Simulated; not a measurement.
# MnF2, a composed functional: a self-consistent calculation at fixed positions

Program: an electronic-structure code (development build), plane waves with its own PAW datasets. The system is an isolated atom, molecule or cluster in a periodic box.

## Input

Lengths are in Å, energies in eV and positions fractional. Keys for the starting density, mixing and convergence are left out.

```yaml
crystal:
  lattice:
    - [12.145737, 0.0, 0.0]
    - [0.0, 12.145737, 0.0]
    - [0.0, 0.0, 12.145737]
  atoms:
    - { symbol: Mn, position: [0.5, 0.5, 0.5] }
    - { symbol: F, position: [0.5, 0.5, 0.649059591] }
    - { symbol: F, position: [0.5, 0.5, 0.350940409] }
kpoints:
  mp_grid: { grid: [1, 1, 1], shift: [0.0, 0.0, 0.0] }
magnetization:
  spin_polarized: false
scf:
  occupations: { method: fermi_dirac }
  lower_state_search: "off"
hamiltonian:
  pseudopotentials: { kind: paw }
  xc: { exchange: r2scan, correlation: pbe }
total_charge: 1
basis:
  ecutwfc: 500
```

## Result

- Free energy: -5509.6741 eV per cell, -1836.5580 eV per atom (its zero depends on the PAW datasets)
- Energy extrapolated to zero smearing: -5509.4284 eV per cell
- Valence electrons: 28
- k-points at the start of the run: 1
- Spin: not polarised

Electrons near each atom are the smooth valence density's integral over a sphere (radii in Å: Mn 1.40, F 0.96). The spheres may overlap, only waves up to 11 Å⁻¹ are summed, and the values aren't ionic charges.

| Atom | Electrons |
|---|---|
| Mn 1 | 14.29 |
| F 2 | 6.60 |
| F 3 | 6.60 |

Long-wave Fourier components of the smooth valence density, as its integral over the cell times exp(-iG·r), in electrons:

| h k l | d, Å | Re | Im |
|---|---|---|---|
| 0 0 1 | 12.146 | -21.7 | 0.00 |
| 0 1 0 | 12.146 | -27.5 | 0.00 |
| 1 0 0 | 12.146 | -27.5 | 0.00 |
| 0 1 1 | 8.588 | 21.4 | 0.00 |
| 0 1 -1 | 8.588 | 21.4 | 0.00 |
| 1 0 1 | 8.588 | 21.4 | 0.00 |
| 1 0 -1 | 8.588 | 21.4 | 0.00 |
| 1 1 0 | 8.588 | 27.0 | 0.00 |
| 1 -1 0 | 8.588 | 27.0 | 0.00 |
| 1 1 1 | 7.012 | -21.0 | 0.00 |
| 1 1 -1 | 7.012 | -21.0 | 0.00 |
| 1 -1 1 | 7.012 | -21.0 | 0.00 |
| 1 -1 -1 | 7.012 | -21.0 | 0.00 |
| 0 0 2 | 6.073 | 8.64 | 0.00 |

A later search on this cell and these settings reached a state 205 meV per atom lower, so the state above isn't the ground state.
